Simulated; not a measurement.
# OBr, r2SCAN: a self-consistent calculation at fixed positions

Program: an electronic-structure code (development build), plane waves with its own PAW datasets. The system is an isolated atom, molecule or cluster in a periodic box.

## Input

Lengths are in Å, energies in eV and positions fractional. Keys for the starting density, mixing and convergence are left out.

```yaml
crystal:
  lattice:
    - [11.729386, 0.0, 0.0]
    - [0.0, 8.774859, 0.0]
    - [0.0, 0.0, 11.133102]
  atoms:
    - { symbol: O, position: [0.237217, 0.987366, 0.4915] }
    - { symbol: Br, position: [0.358125, 0.010844, 0.571832] }
kpoints:
  mp_grid: { grid: [1, 1, 1], shift: [0.0, 0.0, 0.0] }
magnetization:
  spin_polarized: false
scf:
  occupations: { method: fermi_dirac, width: 0.0819 }
  lower_state_search: "off"
hamiltonian:
  pseudopotentials: { kind: paw }
  xc: r2scan
basis:
  ecutwfc: 500
```

## Result

- Free energy: -3357.1050 eV per cell, -1678.5525 eV per atom (its zero depends on the PAW datasets)
- Energy extrapolated to zero smearing: -3357.0129 eV per cell
- Valence electrons: 13
- k-points at the start of the run: 1
- Spin: not polarised

Electrons near each atom are the smooth valence density's integral over a sphere (radii in Å: O 0.95, Br 1.40). The spheres may overlap, only waves up to 11 Å⁻¹ are summed, and the values aren't ionic charges.

| Atom | Electrons |
|---|---|
| O 1 | 5.55 |
| Br 2 | 6.48 |

Long-wave Fourier components of the smooth valence density, as its integral over the cell times exp(-iG·r), in electrons:

| h k l | d, Å | Re | Im |
|---|---|---|---|
| 1 0 0 | 11.729 | -3.51 | -11.0 |
| 0 0 1 | 11.133 | -11.7 | 2.43 |
| 0 1 0 | 8.775 | 12.0 | 0.06 |
| 1 0 1 | 8.075 | 4.62 | 8.40 |
| 1 0 -1 | 8.075 | 1.18 | 11.7 |
| 1 1 0 | 7.026 | -2.95 | -9.94 |
| 1 -1 0 | 7.026 | -3.26 | -10.5 |
| 0 1 1 | 6.892 | -10.7 | 2.04 |
| 0 1 -1 | 6.892 | -11.0 | -2.26 |
| 1 1 1 | 5.942 | 3.80 | 7.47 |
| 1 1 -1 | 5.942 | 0.95 | 10.7 |
| 1 -1 1 | 5.942 | 4.36 | 8.26 |
| 1 -1 -1 | 5.942 | 1.14 | 10.9 |
| 2 0 0 | 5.865 | -6.69 | 4.32 |

This state isn't known to be the ground state.
